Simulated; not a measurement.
# La2S2F2BaYCo2O5, PBE: a self-consistent calculation at fixed positions

Program: an electronic-structure code (development build), plane waves with its own PAW datasets. The cell is a stack of two films. It was generated, and needn't be a real material.

## Input

Lengths are in Å, energies in eV and positions fractional. Keys for the starting density, mixing and convergence are left out.

```yaml
crystal:
  lattice:
    - [3.902036, -0.045785, 0.09829]
    - [0.089943, -7.824364, -0.167275]
    - [0.207512, 0.179771, 8.679985]
  atoms:
    - { symbol: La, position: [0.15445, 0.058446, 0.272721] }
    - { symbol: La, position: [0.688414, 0.593147, 0.292299] }
    - { symbol: S, position: [0.118004, 0.630334, 0.028309] }
    - { symbol: S, position: [0.640729, 0.271141, 0.10972] }
    - { symbol: F, position: [0.162946, 0.754527, 0.416698] }
    - { symbol: F, position: [0.636488, 0.88615, 0.201046] }
    - { symbol: Ba, position: [0.011463, 0.356621, 0.611042] }
    - { symbol: "Y", position: [0.012119, 0.851412, 0.607245] }
    - { symbol: Co, position: [0.480092, 0.606426, 0.815558], spin: 3.0 }
    - { symbol: Co, position: [0.536482, 0.092567, 0.828224], spin: 3.0 }
    - { symbol: O, position: [0.527567, 0.344542, 0.832134] }
    - { symbol: O, position: [0.015692, 0.678566, 0.840447] }
    - { symbol: O, position: [0.528987, 0.66198, 0.59809] }
    - { symbol: O, position: [0.02938, 0.070662, 0.8235] }
    - { symbol: O, position: [0.477048, 0.049943, 0.609371] }
kpoints:
  mp_grid: { grid: [5, 3, 2], shift: [0.5, 0.0, 0.0] }
magnetization:
  spin_polarized: true
scf:
  occupations: { method: fermi_dirac }
hamiltonian:
  pseudopotentials: { kind: paw }
  xc: pbe
basis:
  ecutwfc: 420
```

## Result

- Free energy: -38815.1511 eV per cell, -2587.6767 eV per atom (its zero depends on the PAW datasets)
- Energy extrapolated to zero smearing: -38815.0009 eV per cell
- Valence electrons: 133
- k-points at the start of the run: 16
- Spin: collinear
- Total spin moment of the cell: about 0.2 μB

Electrons near each atom are the smooth valence density's integral over a sphere (radii in Å: La 1.40, S 1.32, F 0.96, Ba 1.40, Y 1.40, Co 1.39, O 0.95). The spheres may overlap, only waves up to 11 Å⁻¹ are summed, and the values aren't ionic charges. The spin moments are the program's own, from other spheres that don't overlap.

| Atom | Electrons | Spin moment, μB |
|---|---|---|
| La 1 | 8.18 | -0.01 |
| La 2 | 8.22 | -0.05 |
| S 3 | 5.62 | -0.03 |
| S 4 | 5.20 | 0.00 |
| F 5 | 6.86 | 0.00 |
| F 6 | 6.72 | 0.00 |
| Ba 7 | 7.39 | -0.01 |
| Y 8 | 9.25 | 0.00 |
| Co 9 | 16.92 | -1.76 |
| Co 10 | 16.80 | 2.17 |
| O 11 | 5.55 | -0.01 |
| O 12 | 5.71 | -0.09 |
| O 13 | 5.64 | -0.04 |
| O 14 | 5.59 | 0.24 |
| O 15 | 5.58 | 0.04 |

Long-wave Fourier components of the smooth valence density, as its integral over the cell times exp(-iG·r), in electrons:

| h k l | d, Å | Re | Im |
|---|---|---|---|
| 0 0 1 | 8.666 | 1.48 | 30.3 |
| 0 1 0 | 7.817 | 5.10 | 14.8 |
| 0 1 -1 | 5.933 | -8.12 | -7.36 |
| 0 1 1 | 5.684 | 1.20 | -12.5 |
| 0 0 2 | 4.333 | -29.6 | 14.1 |
| 0 2 0 | 3.909 | 3.02 | -31.1 |
| 1 0 0 | 3.898 | -20.2 | 0.65 |
| 0 1 -2 | 3.861 | -4.68 | 6.81 |
| 0 1 2 | 3.723 | -6.97 | -1.60 |
| 1 0 1 | 3.623 | -9.41 | -10.8 |
| 0 2 -1 | 3.622 | -15.9 | -18.4 |
| 1 1 0 | 3.523 | 8.25 | 4.43 |
| 0 2 1 | 3.507 | 26.1 | -9.37 |
| 1 0 -1 | 3.490 | -15.4 | 22.3 |

This state isn't known to be the ground state.
